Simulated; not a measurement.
# TlS2Co2, revPBE0: a self-consistent calculation at fixed positions

Program: an electronic-structure code (development build), plane waves with its own PAW datasets. The cell is a known structure type with other elements put in, at an estimated volume. It was generated, and needn't be a real material.

## Input

Lengths are in Å, energies in eV and positions fractional. Keys for the starting density, mixing and convergence are left out.

```yaml
crystal:
  lattice:
    - [0.0, 3.76749, 0.0]
    - [3.76749, 0.0, 0.0]
    - [1.883745, 1.883745, -6.607955]
  atoms:
    - { symbol: Tl, position: [0.0, 0.0, 0.0] }
    - { symbol: S, position: [0.3537, 0.3537, 0.2926] }
    - { symbol: S, position: [0.6463, 0.6463, 0.7074] }
    - { symbol: Co, position: [0.75, 0.25, 0.5] }
    - { symbol: Co, position: [0.25, 0.75, 0.5] }
kpoints:
  mp_grid: { grid: [3, 3, 2], shift: [0, 0, 0] }
magnetization:
  spin_polarized: false
scf:
  occupations: { method: fermi_dirac }
hamiltonian:
  pseudopotentials: { kind: paw }
  xc: revpbe0
basis:
  ecutwfc: 420
```

## Result

The hybrid ran on the mesh above. Its free energy and density were then corrected to a 5×5×3 mesh, by adding the change that a revPBE run showed between the two meshes.

- Free energy: -23515.1563 eV per cell, -4703.0313 eV per atom (its zero depends on the PAW datasets)
- Valence electrons: 59
- k-points at the start of the run: 8
- Spin: not polarised

Electrons near each atom are the smooth valence density's integral over a sphere (radii in Å: Tl 1.40, S 1.32, Co 1.39). The spheres may overlap, only waves up to 11 Å⁻¹ are summed, and the values aren't ionic charges.

| Atom | Electrons |
|---|---|
| Tl 1 | 11.14 |
| S 2 | 5.39 |
| S 3 | 5.39 |
| Co 4 | 16.87 |
| Co 5 | 16.87 |

Long-wave Fourier components of the smooth valence density, as its integral over the cell times exp(-iG·r), in electrons:

| h k l | d, Å | Re | Im |
|---|---|---|---|
| 0 0 1 | 6.608 | -23.2 | 0.00 |
| 0 1 0 | 3.623 | 4.08 | 0.00 |
| 1 0 0 | 3.623 | 4.08 | 0.00 |
| 0 1 1 | 3.623 | 4.08 | 0.00 |
| 1 0 1 | 3.623 | 4.08 | 0.00 |
| 0 0 2 | 3.304 | 28.8 | 0.00 |
| 0 1 2 | 2.863 | 10.9 | 0.00 |
| 0 1 -1 | 2.863 | 10.9 | 0.00 |
| 1 0 2 | 2.863 | 10.9 | 0.00 |
| 1 0 -1 | 2.863 | 10.9 | 0.00 |
| 1 1 1 | 2.664 | -13.5 | 0.00 |
| 1 -1 0 | 2.664 | -13.5 | 0.00 |
| 1 1 0 | 2.471 | 27.2 | 0.00 |
| 1 1 2 | 2.471 | 27.2 | 0.00 |

This state isn't known to be the ground state.
